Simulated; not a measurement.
# Ca2Ir2O6, a composed functional: a self-consistent calculation at fixed positions

Program: an electronic-structure code (development build), plane waves with its own PAW datasets. The cell is strained, with displaced atoms. It was generated, and needn't be a real material.

## Input

Lengths are in Å, energies in eV and positions fractional. Keys for the starting density, mixing and convergence are left out.

```yaml
crystal:
  lattice:
    - [3.104965, -0.000196, -0.000505]
    - [1.552791, -4.888863, 0.001728]
    - [0.001176, 0.002926, -7.22439]
  atoms:
    - { symbol: Ca, position: [0.234626, 0.497037, 0.009739] }
    - { symbol: Ca, position: [0.744339, 0.500531, 0.514526] }
    - { symbol: Ir, position: [0.992013, 0.003833, 0.76172] }
    - { symbol: Ir, position: [0.983072, 0.009431, 0.258495] }
    - { symbol: O, position: [0.915602, 0.167371, 0.011725] }
    - { symbol: O, position: [0.072577, 0.851906, 0.512273] }
    - { symbol: O, position: [0.6357, 0.727274, 0.803084] }
    - { symbol: O, position: [0.377502, 0.250725, 0.312314] }
    - { symbol: O, position: [0.624822, 0.750855, 0.198791] }
    - { symbol: O, position: [0.370349, 0.240547, 0.702122] }
kpoints:
  mp_grid: { grid: [6, 4, 3], shift: [0.0, 0.5, 0.5] }
magnetization:
  spin_polarized: false
scf:
  occupations: { method: fermi_dirac }
  lower_state_search: "off"
hamiltonian:
  pseudopotentials: { kind: paw }
  xc:
    exchange: { pbe: { weight: 1.0, kappa: 0.534, mu: 0.1247 } }
    correlation: lyp
basis:
  ecutwfc: 420
```

## Result

- Free energy: -30476.6690 eV per cell, -3047.6669 eV per atom (its zero depends on the PAW datasets)
- Energy extrapolated to zero smearing: -30476.5722 eV per cell
- Valence electrons: 90
- k-points at the start of the run: 36
- Spin: not polarised

Electrons near each atom are the smooth valence density's integral over a sphere (radii in Å: Ca 1.40, Ir 1.40, O 0.95). The spheres may overlap, only waves up to 11 Å⁻¹ are summed, and the values aren't ionic charges.

| Atom | Electrons |
|---|---|
| Ca 1 | 8.76 |
| Ca 2 | 8.71 |
| Ir 3 | 16.56 |
| Ir 4 | 16.60 |
| O 5 | 5.80 |
| O 6 | 5.77 |
| O 7 | 5.69 |
| O 8 | 5.75 |
| O 9 | 5.70 |
| O 10 | 5.75 |

Long-wave Fourier components of the smooth valence density, as its integral over the cell times exp(-iG·r), in electrons:

| h k l | d, Å | Re | Im |
|---|---|---|---|
| 0 0 1 | 7.224 | 0.14 | 0.42 |
| 0 1 0 | 4.889 | 17.0 | -1.60 |
| 0 1 -1 | 4.050 | 0.26 | -1.31 |
| 0 1 1 | 4.047 | -1.49 | -2.43 |
| 0 0 2 | 3.612 | -15.3 | 0.21 |
| 1 1 0 | 2.959 | 14.1 | 0.02 |
| 1 0 0 | 2.959 | 15.1 | 2.01 |
| 0 1 -2 | 2.906 | -25.2 | -2.58 |
| 0 1 2 | 2.904 | -24.0 | 3.00 |
| 1 0 1 | 2.739 | 0.93 | -2.18 |
| 1 1 1 | 2.739 | 0.66 | 2.34 |
| 1 1 -1 | 2.739 | -1.57 | 2.50 |
| 1 0 -1 | 2.738 | 0.86 | -2.67 |
| 0 2 0 | 2.444 | 6.58 | -2.24 |

This state isn't known to be the ground state.
